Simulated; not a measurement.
# Zr4As8, r2SCAN: a self-consistent calculation at fixed positions

Program: an electronic-structure code (development build), plane waves with its own PAW datasets. The cell is strained, with displaced atoms. It was generated, and needn't be a real material.

## Input

Lengths are in Å, energies in eV and positions fractional. Keys for the starting density, mixing and convergence are left out.

```yaml
crystal:
  lattice:
    - [6.74024, 0.000948, 0.047325]
    - [0.001259, 9.100161, -0.011919]
    - [0.02567, -0.004871, 3.706813]
  atoms:
    - { symbol: Zr, position: [0.200115, 0.823557, 0.23654] }
    - { symbol: Zr, position: [0.749766, 0.169706, 0.77605] }
    - { symbol: Zr, position: [0.783346, 0.661137, 0.312254] }
    - { symbol: Zr, position: [0.282768, 0.344785, 0.766525] }
    - { symbol: As, position: [0.080067, 0.149302, 0.249966] }
    - { symbol: As, position: [0.91813, 0.821366, 0.813882] }
    - { symbol: As, position: [0.597856, 0.358863, 0.249377] }
    - { symbol: As, position: [0.42499, 0.662032, 0.754629] }
    - { symbol: As, position: [0.134773, 0.554393, 0.244677] }
    - { symbol: As, position: [0.860022, 0.445628, 0.846206] }
    - { symbol: As, position: [0.646072, 0.923406, 0.359925] }
    - { symbol: As, position: [0.388122, 0.065468, 0.700935] }
kpoints:
  mp_grid: { grid: [3, 2, 5], shift: [0.0, 0.0, 0.5] }
magnetization:
  spin_polarized: false
scf:
  occupations: { method: fermi_dirac }
  lower_state_search: "off"
hamiltonian:
  pseudopotentials: { kind: paw }
  xc: r2scan
basis:
  ecutwfc: 500
```

## Result

- Free energy: -55704.0995 eV per cell, -4642.0083 eV per atom (its zero depends on the PAW datasets)
- Energy extrapolated to zero smearing: -55704.0341 eV per cell
- Valence electrons: 168
- k-points at the start of the run: 16
- Spin: not polarised

Electrons near each atom are the smooth valence density's integral over a sphere (radii in Å: Zr 1.40, As 1.40). The spheres may overlap, only waves up to 11 Å⁻¹ are summed, and the values aren't ionic charges.

| Atom | Electrons |
|---|---|
| Zr 1 | 10.16 |
| Zr 2 | 10.09 |
| Zr 3 | 10.38 |
| Zr 4 | 10.00 |
| As 5 | 14.12 |
| As 6 | 14.55 |
| As 7 | 14.36 |
| As 8 | 14.14 |
| As 9 | 14.42 |
| As 10 | 14.37 |
| As 11 | 14.22 |
| As 12 | 14.21 |

Long-wave Fourier components of the smooth valence density, as the integral over the cell of the density times exp(-iG·r), in electrons:

| h k l | d, Å | Re | Im |
|---|---|---|---|
| 0 1 0 | 9.100 | -4.80 | 3.79 |
| 1 0 0 | 6.740 | 2.75 | 4.60 |
| 1 1 0 | 5.417 | -6.93 | 5.08 |
| 1 -1 0 | 5.415 | -5.53 | -6.21 |
| 0 2 0 | 4.550 | -1.49 | -0.26 |
| 1 2 0 | 3.772 | -22.2 | -3.04 |
| 1 -2 0 | 3.771 | 16.8 | 1.53 |
| 0 0 1 | 3.707 | 0.79 | -0.47 |
| 0 1 -1 | 3.436 | -13.8 | -5.77 |
| 0 1 1 | 3.430 | -9.98 | -0.23 |
| 2 0 0 | 3.370 | -7.24 | 0.27 |
| 1 0 1 | 3.267 | 12.5 | -10.0 |
| 1 0 -1 | 3.229 | 14.3 | 10.7 |
| 2 1 0 | 3.160 | -7.89 | -1.48 |

This state isn't known to be the ground state.
